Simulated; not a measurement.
# Ca4C5Li2H2, PBE: a self-consistent calculation at fixed positions

Program: an electronic-structure code (development build), plane waves with its own PAW datasets. The cell is a crystal's, with a point defect. It was generated, and needn't be a real material.

## Input

Lengths are in Å, energies in eV and positions fractional. Keys for the starting density, mixing and convergence are left out.

```yaml
crystal:
  lattice:
    - [7.055006, -0.131582, 0.011024]
    - [-0.131582, 7.187754, -0.197508]
    - [0.006061, -0.108595, 3.659849]
  atoms:
    - { symbol: Ca, position: [0.181923, 0.683732, 0.501503] }
    - { symbol: Ca, position: [0.309755, 0.177941, 0.515554] }
    - { symbol: Ca, position: [0.822262, 0.320449, 0.494662] }
    - { symbol: Ca, position: [0.678053, 0.817019, 0.493574] }
    - { symbol: C, position: [0.640849, 0.132365, 0.984395] }
    - { symbol: C, position: [0.852964, 0.641579, 0.984829] }
    - { symbol: C, position: [0.377782, 0.87062, 0.011079] }
    - { symbol: C, position: [0.014584, 0.491278, 0.976435] }
    - { symbol: C, position: [0.507662, 0.003895, 0.995751] }
    - { symbol: Li, position: [0.003492, 0.998744, 0.994653] }
    - { symbol: Li, position: [0.505628, 0.507511, 0.009562] }
    - { symbol: H, position: [0.995136, 0.006822, 0.490963] }
    - { symbol: H, position: [0.509911, 0.490286, 0.510543] }
kpoints:
  mp_grid: { grid: [3, 3, 5], shift: [0.0, 0.5, 0.5] }
magnetization:
  spin_polarized: false
scf:
  occupations: { method: fermi_dirac }
  lower_state_search: "off"
hamiltonian:
  pseudopotentials: { kind: paw }
  xc: pbe
basis:
  ecutwfc: 420
```

## Result

- Free energy: -8963.1788 eV per cell, -689.4753 eV per atom (its zero depends on the PAW datasets)
- Energy extrapolated to zero smearing: -8963.0955 eV per cell
- Valence electrons: 68
- k-points at the start of the run: 23
- Spin: not polarised

Electrons near each atom are the smooth valence density's integral over a sphere (radii in Å: Ca 1.40, C 1.06, Li 1.40, H 0.66). The spheres may overlap, only waves up to 11 Å⁻¹ are summed, and the values aren't ionic charges.

| Atom | Electrons |
|---|---|
| Ca 1 | 8.52 |
| Ca 2 | 8.44 |
| Ca 3 | 8.55 |
| Ca 4 | 8.54 |
| C 5 | 4.18 |
| C 6 | 3.61 |
| C 7 | 4.17 |
| C 8 | 3.63 |
| C 9 | 4.83 |
| Li 10 | 2.78 |
| Li 11 | 2.77 |
| H 12 | 0.65 |
| H 13 | 0.65 |

Long-wave Fourier components of the smooth valence density, as its integral over the cell times exp(-iG·r), in electrons:

| h k l | d, Å | Re | Im |
|---|---|---|---|
| 0 1 0 | 7.175 | 2.71 | 2.88 |
| 1 0 0 | 7.051 | -2.21 | 2.93 |
| 1 -1 0 | 5.125 | -11.6 | -2.19 |
| 1 1 0 | 4.939 | -8.18 | -1.16 |
| 0 0 1 | 3.655 | -9.40 | 1.03 |
| 0 2 0 | 3.587 | -6.57 | -2.62 |
| 2 0 0 | 3.526 | -6.96 | 1.10 |
| 0 1 -1 | 3.335 | 1.20 | 1.97 |
| 1 0 1 | 3.248 | -1.78 | 2.64 |
| 1 -2 0 | 3.246 | 10.4 | 0.58 |
| 1 0 -1 | 3.243 | -2.77 | 1.97 |
| 2 -1 0 | 3.212 | -10.6 | -1.05 |
| 0 1 1 | 3.184 | 2.51 | 1.62 |
| 1 2 0 | 3.151 | -10.5 | -1.80 |

This state isn't known to be the ground state.
